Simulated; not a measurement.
# SeTh, PBE: a self-consistent calculation at fixed positions

Program: an electronic-structure code (development build), plane waves with its own PAW datasets. The cell is a known structure type with other elements put in, at an estimated volume. It was generated, and needn't be a real material.

## Input

Lengths are in Å, energies in eV and positions fractional. Keys for the starting density, mixing and convergence are left out.

```yaml
crystal:
  lattice:
    - [0.0, 2.965512, 2.965512]
    - [2.965512, 0.0, 2.965512]
    - [2.965512, 2.965512, 0.0]
  atoms:
    - { symbol: Se, position: [0.0, 0.0, 0.0] }
    - { symbol: Th, position: [0.5, 0.5, 0.5] }
kpoints:
  mp_grid: { grid: [5, 5, 5], shift: [0.0, 0.0, 0.0] }
magnetization:
  spin_polarized: false
scf:
  occupations: { method: fermi_dirac }
  lower_state_search: "off"
hamiltonian:
  pseudopotentials: { kind: paw }
  xc: pbe
basis:
  ecutwfc: 420
```

## Result

- Free energy: -18705.8194 eV per cell, -9352.9097 eV per atom (its zero depends on the PAW datasets)
- Energy extrapolated to zero smearing: -18705.7847 eV per cell
- Valence electrons: 28
- k-points at the start of the run: 10
- Spin: not polarised

Electrons near each atom are the smooth valence density's integral over a sphere (radii in Å: Se 1.40, Th 1.40). The spheres may overlap, only waves up to 11 Å⁻¹ are summed, and the values aren't ionic charges.

| Atom | Electrons |
|---|---|
| Se 1 | 15.33 |
| Th 2 | 8.57 |

Long-wave Fourier components of the smooth valence density, as its integral over the cell times exp(-iG·r), in electrons:

| h k l | d, Å | Re | Im |
|---|---|---|---|
| 0 0 1 | 3.424 | 6.92 | 0.00 |
| 0 1 0 | 3.424 | 6.92 | 0.00 |
| 1 0 0 | 3.424 | 6.92 | 0.00 |
| 1 1 1 | 3.424 | 6.92 | 0.00 |
| 0 1 1 | 2.966 | 14.5 | 0.00 |
| 1 0 1 | 2.966 | 14.5 | 0.00 |
| 1 1 0 | 2.966 | 14.5 | 0.00 |
| 0 1 -1 | 2.097 | 9.49 | 0.00 |
| 1 0 -1 | 2.097 | 9.49 | 0.00 |
| 1 1 2 | 2.097 | 9.49 | 0.00 |
| 1 2 1 | 2.097 | 9.49 | 0.00 |
| 1 -1 0 | 2.097 | 9.49 | 0.00 |
| 2 1 1 | 2.097 | 9.49 | 0.00 |
| 0 1 2 | 1.788 | 6.37 | 0.00 |

This state isn't known to be the ground state.
